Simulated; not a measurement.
# Rh2PbMn, PBE: a self-consistent calculation at fixed positions

Program: an electronic-structure code (development build), plane waves with its own PAW datasets. The cell is strained, with displaced atoms. It was generated, and needn't be a real material.

## Input

Lengths are in Å, energies in eV and positions fractional. Keys for the starting density, mixing and convergence are left out.

```yaml
crystal:
  lattice:
    - [0.005187, 3.102987, 3.090926]
    - [3.021919, 0.025505, 3.070608]
    - [3.066564, 3.127314, -0.01914]
  atoms:
    - { symbol: Rh, position: [0.243589, 0.262623, 0.247] }
    - { symbol: Rh, position: [0.723706, 0.762944, 0.75014] }
    - { symbol: Pb, position: [0.529025, 0.470296, 0.484066] }
    - { symbol: Mn, position: [0.963356, 0.996949, 0.028716] }
kpoints:
  mp_grid: { grid: [5, 5, 5], shift: [0.0, 0.0, 0.5] }
magnetization:
  spin_polarized: false
scf:
  occupations: { method: fermi_dirac }
  lower_state_search: "off"
hamiltonian:
  pseudopotentials: { kind: paw }
  xc: pbe
basis:
  ecutwfc: 420
```

## Result

- Free energy: -28608.8418 eV per cell, -7152.2105 eV per atom (its zero depends on the PAW datasets)
- Energy extrapolated to zero smearing: -28608.6681 eV per cell
- Valence electrons: 63
- k-points at the start of the run: 63
- Spin: not polarised

Electrons near each atom are the smooth valence density's integral over a sphere (radii in Å: Rh 1.40, Pb 1.40, Mn 1.40). The spheres may overlap, only waves up to 11 Å⁻¹ are summed, and the values aren't ionic charges.

| Atom | Electrons |
|---|---|
| Rh 1 | 16.52 |
| Rh 2 | 16.52 |
| Pb 3 | 12.53 |
| Mn 4 | 14.64 |

Long-wave Fourier components of the smooth valence density, as its integral over the cell times exp(-iG·r), in electrons:

| h k l | d, Å | Re | Im |
|---|---|---|---|
| 0 0 1 | 3.588 | 2.77 | -2.94 |
| 1 1 1 | 3.558 | 3.96 | -0.09 |
| 1 0 0 | 3.550 | 1.02 | 4.04 |
| 0 1 0 | 3.519 | 2.88 | -1.39 |
| 1 0 1 | 3.102 | -3.57 | -2.59 |
| 1 1 0 | 3.090 | -3.98 | 2.19 |
| 0 1 1 | 3.041 | -4.03 | 2.02 |
| 2 1 1 | 2.190 | 27.7 | 4.05 |
| 1 1 2 | 2.189 | 28.2 | 0.70 |
| 0 1 -1 | 2.189 | 28.1 | 0.69 |
| 1 0 -1 | 2.182 | 27.2 | 3.31 |
| 1 -1 0 | 2.154 | 27.0 | 2.67 |
| 1 2 1 | 2.154 | 27.5 | 1.35 |
| 1 0 2 | 1.877 | 3.67 | -0.92 |

This state isn't known to be the ground state.
